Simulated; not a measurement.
# DyY, PBE: a self-consistent calculation at fixed positions

Program: an electronic-structure code (development build), plane waves with its own PAW datasets. The cell is a known structure type with other elements put in, then strained and with its atoms displaced. It was generated, and needn't be a real material.

## Input

Lengths are in Å, energies in eV and positions fractional. Keys for the starting density, mixing and convergence are left out.

```yaml
crystal:
  lattice:
    - [3.587462, 0.105827, 0.081029]
    - [0.105827, 3.634542, -0.094993]
    - [0.081029, -0.094993, 3.65678]
  atoms:
    - { symbol: Dy, position: [0.996395, 0.998027, 0.054243], spin: 5.0 }
    - { symbol: "Y", position: [0.455749, 0.522638, 0.535066], spin: 0.0 }
kpoints:
  mp_grid: { grid: [5, 5, 5], shift: [0.5, 0.0, 0.0] }
magnetization:
  spin_polarized: true
scf:
  occupations: { method: gaussian, width: 0.0555 }
hamiltonian:
  pseudopotentials: { kind: paw }
  xc: pbe
basis:
  ecutwfc: 420
```

## Result

- Free energy: -14452.8643 eV per cell, -7226.4321 eV per atom (its zero depends on the PAW datasets)
- Energy extrapolated to zero smearing: -14452.8603 eV per cell
- Valence electrons: 31
- k-points at the start of the run: 63
- Spin: collinear
- Total spin moment of the cell: about 4.8 μB

Electrons near each atom are the smooth valence density's integral over a sphere (radii in Å: Dy 1.40, Y 1.40). The spheres may overlap, only waves up to 11 Å⁻¹ are summed, and the values aren't ionic charges. The spin moments are the program's own, from other spheres that don't overlap.

| Atom | Electrons | Spin moment, μB |
|---|---|---|
| Dy 1 | 18.12 | 4.68 |
| Y 2 | 9.19 | 0.00 |

Long-wave Fourier components of the smooth valence density, as its integral over the cell times exp(-iG·r), in electrons:

| h k l | d, Å | Re | Im |
|---|---|---|---|
| 0 0 1 | 3.650 | 7.16 | -3.35 |
| 0 1 0 | 3.626 | 7.87 | 1.09 |
| 1 0 0 | 3.580 | 8.01 | -1.42 |
| 0 1 -1 | 2.645 | 15.1 | 4.29 |
| 1 1 0 | 2.628 | 15.7 | 0.99 |
| 1 0 1 | 2.618 | 15.1 | -3.28 |
| 0 1 1 | 2.506 | 14.1 | -4.97 |
| 1 0 -1 | 2.498 | 13.8 | 5.82 |
| 1 -1 0 | 2.474 | 14.5 | 1.76 |
| 1 1 -1 | 2.138 | 5.64 | 2.28 |
| 1 1 1 | 2.128 | 5.64 | -2.51 |
| 1 -1 1 | 2.117 | 5.60 | -3.62 |
| 1 -1 -1 | 1.985 | 5.76 | 1.26 |
| 0 0 2 | 1.825 | 8.09 | -5.84 |

This state isn't known to be the ground state. An open f shell has many self-consistent states, and a run often ends in a higher one.
